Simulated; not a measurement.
# F6FeNb, r2SCAN: a self-consistent calculation at fixed positions

Program: an electronic-structure code (development build), plane waves with its own PAW datasets. The cell is strained, with displaced atoms. It was generated, and needn't be a real material.

## Input

Lengths are in Å, energies in eV and positions fractional. Keys for the starting density, mixing and convergence are left out.

```yaml
crystal:
  lattice:
    - [5.48077, 0.07697, -0.035439]
    - [-2.673727, 4.856205, -0.022143]
    - [-2.748835, 1.553243, 4.669517]
  atoms:
    - { symbol: F, position: [0.330051, 0.249331, 0.246167] }
    - { symbol: F, position: [0.739522, 0.834977, 0.253875] }
    - { symbol: F, position: [0.175304, 0.638657, 0.284494] }
    - { symbol: F, position: [0.63221, 0.728346, 0.732608] }
    - { symbol: F, position: [0.285735, 0.183585, 0.752363] }
    - { symbol: F, position: [0.827608, 0.355074, 0.745023] }
    - { symbol: Fe, position: [0.996595, 0.995424, 0.00031] }
    - { symbol: Nb, position: [0.489933, 0.507364, 0.488091] }
kpoints:
  mp_grid: { grid: [4, 4, 4], shift: [0.5, 0.5, 0.0] }
magnetization:
  spin_polarized: false
scf:
  occupations: { method: fermi_dirac }
hamiltonian:
  pseudopotentials: { kind: paw }
  xc: r2scan
basis:
  ecutwfc: 500
```

## Result

- Free energy: -13910.9769 eV per cell, -1738.8721 eV per atom (its zero depends on the PAW datasets)
- Energy extrapolated to zero smearing: -13910.8725 eV per cell
- Valence electrons: 71
- k-points at the start of the run: 32
- Spin: not polarised

Electrons near each atom are the smooth valence density's integral over a sphere (radii in Å: F 0.96, Fe 1.40, Nb 1.40). The spheres may overlap, only waves up to 11 Å⁻¹ are summed, and the values aren't ionic charges.

| Atom | Electrons |
|---|---|
| F 1 | 6.74 |
| F 2 | 6.74 |
| F 3 | 6.82 |
| F 4 | 6.77 |
| F 5 | 6.75 |
| F 6 | 6.75 |
| Fe 7 | 15.17 |
| Nb 8 | 12.02 |

Long-wave Fourier components of the smooth valence density, as its integral over the cell times exp(-iG·r), in electrons:

| h k l | d, Å | Re | Im |
|---|---|---|---|
| 0 0 1 | 4.664 | 2.13 | -0.55 |
| 0 1 0 | 4.642 | 1.32 | 0.17 |
| 1 0 0 | 4.545 | 0.98 | -1.04 |
| 1 -1 -1 | 4.481 | 2.15 | -0.48 |
| 1 0 -1 | 4.016 | 29.4 | 2.30 |
| 0 1 1 | 3.979 | 30.2 | -2.76 |
| 1 -1 0 | 3.910 | 29.3 | 1.43 |
| 0 1 -1 | 2.868 | 11.1 | -0.83 |
| 1 1 0 | 2.837 | 3.43 | 0.54 |
| 1 -1 -2 | 2.816 | 9.61 | 2.03 |
| 1 0 1 | 2.809 | 9.44 | -0.47 |
| 1 -2 -1 | 2.769 | 4.62 | 0.90 |
| 2 -1 -1 | 2.739 | 4.13 | 1.30 |
| 1 1 -1 | 2.447 | -13.1 | -0.47 |

This state isn't known to be the ground state.
